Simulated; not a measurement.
# V2O8Rb4Sr2, PBE: a self-consistent calculation at fixed positions

Program: an electronic-structure code (development build), plane waves with its own PAW datasets. The cell is a known structure type with other elements put in, then strained and with its atoms displaced. It was generated, and needn't be a real material.

## Input

Lengths are in Å, energies in eV and positions fractional. Keys for the starting density, mixing and convergence are left out.

```yaml
crystal:
  lattice:
    - [8.579776, 0.06049, -0.013519]
    - [0.044991, 6.469042, -0.016634]
    - [-0.301346, -0.018407, 6.396791]
  atoms:
    - { symbol: V, position: [0.243217, 0.258219, 0.294576] }
    - { symbol: V, position: [0.767531, 0.748928, 0.706206] }
    - { symbol: O, position: [0.449237, 0.264481, 0.308393] }
    - { symbol: O, position: [0.553613, 0.755937, 0.692892] }
    - { symbol: Rb, position: [0.500064, 0.23829, 0.797092] }
    - { symbol: Rb, position: [0.504396, 0.742043, 0.202697] }
    - { symbol: O, position: [0.177662, 0.247872, 0.553634] }
    - { symbol: O, position: [0.820844, 0.744292, 0.444943] }
    - { symbol: Sr, position: [0.018536, 0.260717, 0.868193] }
    - { symbol: Sr, position: [0.976445, 0.748249, 0.120932] }
    - { symbol: O, position: [0.82782, 0.52184, 0.847521] }
    - { symbol: O, position: [0.175507, 0.017177, 0.144475] }
    - { symbol: O, position: [0.175711, 0.463673, 0.156915] }
    - { symbol: O, position: [0.826612, 0.953616, 0.844725] }
    - { symbol: Rb, position: [0.816175, 0.241108, 0.347506] }
    - { symbol: Rb, position: [0.176517, 0.76716, 0.647684] }
kpoints:
  mp_grid: { grid: [2, 3, 3], shift: [0.5, 0.5, 0.0] }
magnetization:
  spin_polarized: false
scf:
  occupations: { method: fermi_dirac }
  lower_state_search: "off"
hamiltonian:
  pseudopotentials: { kind: paw }
  xc: pbe
basis:
  ecutwfc: 420
```

## Result

- Free energy: -30536.2516 eV per cell, -1908.5157 eV per atom (its zero depends on the PAW datasets)
- Energy extrapolated to zero smearing: -30536.0887 eV per cell
- Valence electrons: 130
- k-points at the start of the run: 9
- Spin: not polarised

Electrons near each atom are the smooth valence density's integral over a sphere (radii in Å: V 1.40, O 0.95, Rb 1.40, Sr 1.40). The spheres may overlap, only waves up to 11 Å⁻¹ are summed, and the values aren't ionic charges.

| Atom | Electrons |
|---|---|
| V 1 | 14.14 |
| V 2 | 14.40 |
| O 3 | 5.60 |
| O 4 | 5.56 |
| Rb 5 | 7.44 |
| Rb 6 | 7.44 |
| O 7 | 5.65 |
| O 8 | 5.67 |
| Sr 9 | 8.14 |
| Sr 10 | 8.14 |
| O 11 | 5.69 |
| O 12 | 5.60 |
| O 13 | 5.74 |
| O 14 | 5.76 |
| Rb 15 | 7.45 |
| Rb 16 | 7.45 |

Long-wave Fourier components of the smooth valence density, as its integral over the cell times exp(-iG·r), in electrons:

| h k l | d, Å | Re | Im |
|---|---|---|---|
| 1 0 0 | 8.569 | 14.8 | 0.59 |
| 0 1 0 | 6.468 | -0.43 | 0.58 |
| 0 0 1 | 6.396 | -1.02 | 0.38 |
| 1 0 -1 | 5.249 | 33.5 | -1.28 |
| 1 1 0 | 5.197 | -29.3 | 1.02 |
| 1 -1 0 | 5.129 | 29.1 | -1.29 |
| 1 0 1 | 5.010 | -18.0 | 1.53 |
| 0 1 -1 | 4.560 | 17.9 | -1.29 |
| 0 1 1 | 4.537 | -18.4 | 2.44 |
| 2 0 0 | 4.285 | -13.3 | 1.01 |
| 1 1 -1 | 4.101 | 2.29 | 1.48 |
| 1 -1 -1 | 4.051 | -6.20 | 0.68 |
| 1 1 1 | 3.969 | 9.42 | -1.98 |
| 1 -1 1 | 3.953 | -7.77 | -1.45 |

This state isn't known to be the ground state.
